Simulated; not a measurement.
# Ba2O6MnW, PBE: a self-consistent calculation at fixed positions

Program: an electronic-structure code (development build), plane waves with its own PAW datasets. The cell is strained, with displaced atoms. It was generated, and needn't be a real material.

## Input

Lengths are in Å, energies in eV and positions fractional. Keys for the starting density, mixing and convergence are left out.

```yaml
crystal:
  lattice:
    - [0.038945, 4.237778, 3.972561]
    - [4.180647, -0.015151, 4.026657]
    - [4.113558, 4.224786, 0.051937]
  atoms:
    - { symbol: Ba, position: [0.257852, 0.254265, 0.237145] }
    - { symbol: Ba, position: [0.756783, 0.737408, 0.74911] }
    - { symbol: O, position: [0.786456, 0.245158, 0.211245] }
    - { symbol: O, position: [0.265802, 0.732066, 0.262735] }
    - { symbol: O, position: [0.250467, 0.748118, 0.736296] }
    - { symbol: O, position: [0.743399, 0.225002, 0.75095] }
    - { symbol: O, position: [0.237327, 0.272441, 0.755458] }
    - { symbol: O, position: [0.754759, 0.741646, 0.247623] }
    - { symbol: Mn, position: [0.995197, 0.998513, 0.009855] }
    - { symbol: W, position: [0.524329, 0.479886, 0.514247] }
kpoints:
  mp_grid: { grid: [4, 4, 4], shift: [0.5, 0.5, 0.0] }
magnetization:
  spin_polarized: false
scf:
  occupations: { method: fermi_dirac, width: 0.0558 }
  lower_state_search: "off"
hamiltonian:
  pseudopotentials: { kind: paw }
  xc: pbe
basis:
  ecutwfc: 420
```

## Result

- Free energy: -29594.4312 eV per cell, -2959.4431 eV per atom (its zero depends on the PAW datasets)
- Energy extrapolated to zero smearing: -29594.3930 eV per cell
- Valence electrons: 85
- k-points at the start of the run: 32
- Spin: not polarised

Electrons near each atom are the smooth valence density's integral over a sphere (radii in Å: Ba 1.40, O 0.95, Mn 1.40, W 1.40). The spheres may overlap, only waves up to 11 Å⁻¹ are summed, and the values aren't ionic charges.

| Atom | Electrons |
|---|---|
| Ba 1 | 7.40 |
| Ba 2 | 7.40 |
| O 3 | 5.66 |
| O 4 | 5.61 |
| O 5 | 5.64 |
| O 6 | 5.69 |
| O 7 | 5.68 |
| O 8 | 5.70 |
| Mn 9 | 14.86 |
| W 10 | 12.77 |

Long-wave Fourier components of the smooth valence density, as the integral over the cell of the density times exp(-iG·r), in electrons:

| h k l | d, Å | Re | Im |
|---|---|---|---|
| 0 1 0 | 4.798 | 1.01 | -1.05 |
| 1 1 1 | 4.776 | 0.22 | 0.73 |
| 1 0 0 | 4.711 | 3.45 | 1.73 |
| 0 0 1 | 4.692 | 3.53 | 0.25 |
| 1 0 1 | 4.239 | 20.8 | -1.24 |
| 0 1 1 | 4.127 | 21.1 | -2.58 |
| 1 1 0 | 3.973 | 20.7 | 0.75 |
| 1 -1 0 | 2.967 | 14.9 | 1.08 |
| 1 1 2 | 2.947 | 15.0 | -4.48 |
| 1 2 1 | 2.900 | 14.5 | 1.79 |
| 0 1 -1 | 2.899 | 14.4 | -0.41 |
| 2 1 1 | 2.898 | 14.4 | -2.55 |
| 1 0 -1 | 2.825 | 14.5 | 2.16 |
| 1 -1 1 | 2.545 | 4.23 | 1.57 |

This state isn't known to be the ground state. Spin polarisation was switched off, and a magnetic state may lie much lower.
